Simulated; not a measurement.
# Gd2In2Pd4, PBE: a self-consistent calculation at fixed positions

Program: an electronic-structure code (development build), plane waves with its own PAW datasets. The cell is disordered. It was generated, and needn't be a real material.

## Input

Lengths are in Å, energies in eV and positions fractional. Keys for the starting density, mixing and convergence are left out.

```yaml
crystal:
  lattice:
    - [4.682807, 0.883942, 0.308144]
    - [-0.495401, 4.95783, -0.554468]
    - [-0.399525, 0.815384, 6.669146]
  atoms:
    - { symbol: Gd, position: [0.677735, 0.996233, 0.88272] }
    - { symbol: Gd, position: [0.642025, 0.510206, 0.593175] }
    - { symbol: In, position: [0.173028, 0.925247, 0.114561] }
    - { symbol: In, position: [0.60396, 0.097818, 0.303527] }
    - { symbol: Pd, position: [0.106233, 0.328596, 0.34057] }
    - { symbol: Pd, position: [0.123674, 0.796379, 0.482166] }
    - { symbol: Pd, position: [0.47817, 0.49142, 0.061998] }
    - { symbol: Pd, position: [0.161316, 0.244711, 0.730323] }
kpoints:
  mp_grid: { grid: [4, 4, 3], shift: [0.5, 0.0, 0.5] }
magnetization:
  spin_polarized: false
scf:
  occupations: { method: fermi_dirac }
  lower_state_search: "off"
hamiltonian:
  pseudopotentials: { kind: paw }
  xc: pbe
basis:
  ecutwfc: 420
```

## Result

- Free energy: -57738.2704 eV per cell, -7217.2838 eV per atom (its zero depends on the PAW datasets)
- Energy extrapolated to zero smearing: -57737.4270 eV per cell
- Valence electrons: 134
- k-points at the start of the run: 24
- Spin: not polarised

Electrons near each atom are the smooth valence density's integral over a sphere (radii in Å: Gd 1.40, In 1.40, Pd 1.40). The spheres may overlap, only waves up to 11 Å⁻¹ are summed, and the values aren't ionic charges.

| Atom | Electrons |
|---|---|
| Gd 1 | 16.09 |
| Gd 2 | 16.02 |
| In 3 | 11.86 |
| In 4 | 11.80 |
| Pd 5 | 17.54 |
| Pd 6 | 17.38 |
| Pd 7 | 17.37 |
| Pd 8 | 17.29 |

Long-wave Fourier components of the smooth valence density, as its integral over the cell times exp(-iG·r), in electrons:

| h k l | d, Å | Re | Im |
|---|---|---|---|
| 0 0 1 | 6.727 | -8.59 | -4.60 |
| 0 1 0 | 4.997 | 0.17 | -14.9 |
| 1 0 0 | 4.759 | -2.75 | -13.9 |
| 0 1 1 | 4.038 | 12.4 | -1.37 |
| 0 1 -1 | 3.985 | 8.82 | -0.95 |
| 1 0 1 | 3.935 | -31.7 | 4.34 |
| 1 0 -1 | 3.837 | -10.5 | 8.00 |
| 1 1 0 | 3.590 | 7.39 | 0.39 |
| 0 0 2 | 3.364 | 4.14 | 0.13 |
| 1 -1 0 | 3.318 | 14.5 | 2.64 |
| 1 1 1 | 3.208 | 11.0 | 0.34 |
| 1 1 -1 | 3.128 | -2.35 | 16.6 |
| 1 -1 1 | 2.987 | 3.40 | 24.4 |
| 1 -1 -1 | 2.965 | 10.8 | -0.45 |

This state isn't known to be the ground state.
